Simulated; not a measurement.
# Yb4Rh4Al4, a composed functional: a self-consistent calculation at fixed positions

Program: an electronic-structure code (development build), plane waves with its own PAW datasets. The cell matches entry 8101624 of the Crystallography Open Database, at 0.978 times its volume per atom.

## Input

Lengths are in Å, energies in eV and positions fractional. Keys for the starting density, mixing and convergence are left out.

```yaml
crystal:
  lattice:
    - [6.710667, 0.0, 0.0]
    - [0.0, 4.095283, 0.0]
    - [0.0, 0.0, 7.834239]
  atoms:
    - { symbol: Yb, position: [0.03427, 0.25, 0.67825] }
    - { symbol: Yb, position: [0.46573, 0.75, 0.17825] }
    - { symbol: Yb, position: [0.53427, 0.25, 0.82175] }
    - { symbol: Yb, position: [0.96573, 0.75, 0.32175] }
    - { symbol: Rh, position: [0.2647, 0.25, 0.37582] }
    - { symbol: Rh, position: [0.2353, 0.75, 0.87582] }
    - { symbol: Rh, position: [0.7647, 0.25, 0.12418] }
    - { symbol: Rh, position: [0.7353, 0.75, 0.62418] }
    - { symbol: Al, position: [0.13678, 0.25, 0.05922] }
    - { symbol: Al, position: [0.36322, 0.75, 0.55922] }
    - { symbol: Al, position: [0.63678, 0.25, 0.44078] }
    - { symbol: Al, position: [0.86322, 0.75, 0.94078] }
kpoints:
  mp_grid: { grid: [3, 5, 3], shift: [0.0, 0.0, 0.5] }
magnetization:
  spin_polarized: false
scf:
  occupations: { method: fermi_dirac }
  lower_state_search: "off"
hamiltonian:
  pseudopotentials: { kind: paw }
  xc: { exchange: pbe, correlation: pbe }
basis:
  ecutwfc: 420
```

## Result

- Free energy: -82950.8997 eV per cell, -6912.5750 eV per atom (its zero depends on the PAW datasets)
- Energy extrapolated to zero smearing: -82950.6306 eV per cell
- Valence electrons: 176
- k-points at the start of the run: 12
- Spin: not polarised

Electrons near each atom are the smooth valence density's integral over a sphere (radii in Å: Yb 1.40, Rh 1.40, Al 1.40). The spheres may overlap, only waves up to 11 Å⁻¹ are summed, and the values aren't ionic charges.

| Atom | Electrons |
|---|---|
| Yb 1 | 22.20 |
| Yb 2 | 22.20 |
| Yb 3 | 22.20 |
| Yb 4 | 22.20 |
| Rh 5 | 16.48 |
| Rh 6 | 16.48 |
| Rh 7 | 16.48 |
| Rh 8 | 16.48 |
| Al 9 | 2.33 |
| Al 10 | 2.33 |
| Al 11 | 2.33 |
| Al 12 | 2.33 |

Long-wave Fourier components of the smooth valence density, as its integral over the cell times exp(-iG·r), in electrons:

| h k l | d, Å | Re | Im |
|---|---|---|---|
| 1 0 1 | 5.096 | -27.0 | 0.00 |
| 1 0 -1 | 5.096 | -27.0 | 0.00 |
| 0 0 2 | 3.917 | -42.7 | 0.00 |
| 0 1 1 | 3.629 | 29.2 | 0.00 |
| 0 1 -1 | 3.629 | -29.2 | 0.00 |
| 1 0 2 | 3.383 | 33.6 | 0.00 |
| 1 0 -2 | 3.383 | -33.6 | 0.00 |
| 2 0 0 | 3.355 | 16.9 | 0.00 |
| 1 1 1 | 3.192 | 36.5 | 0.00 |
| 1 1 -1 | 3.192 | 36.5 | 0.00 |
| 1 -1 1 | 3.192 | -36.5 | 0.00 |
| 1 -1 -1 | 3.192 | -36.5 | 0.00 |
| 2 0 1 | 3.084 | 30.0 | 0.00 |
| 2 0 -1 | 3.084 | -30.0 | 0.00 |

This state isn't known to be the ground state.
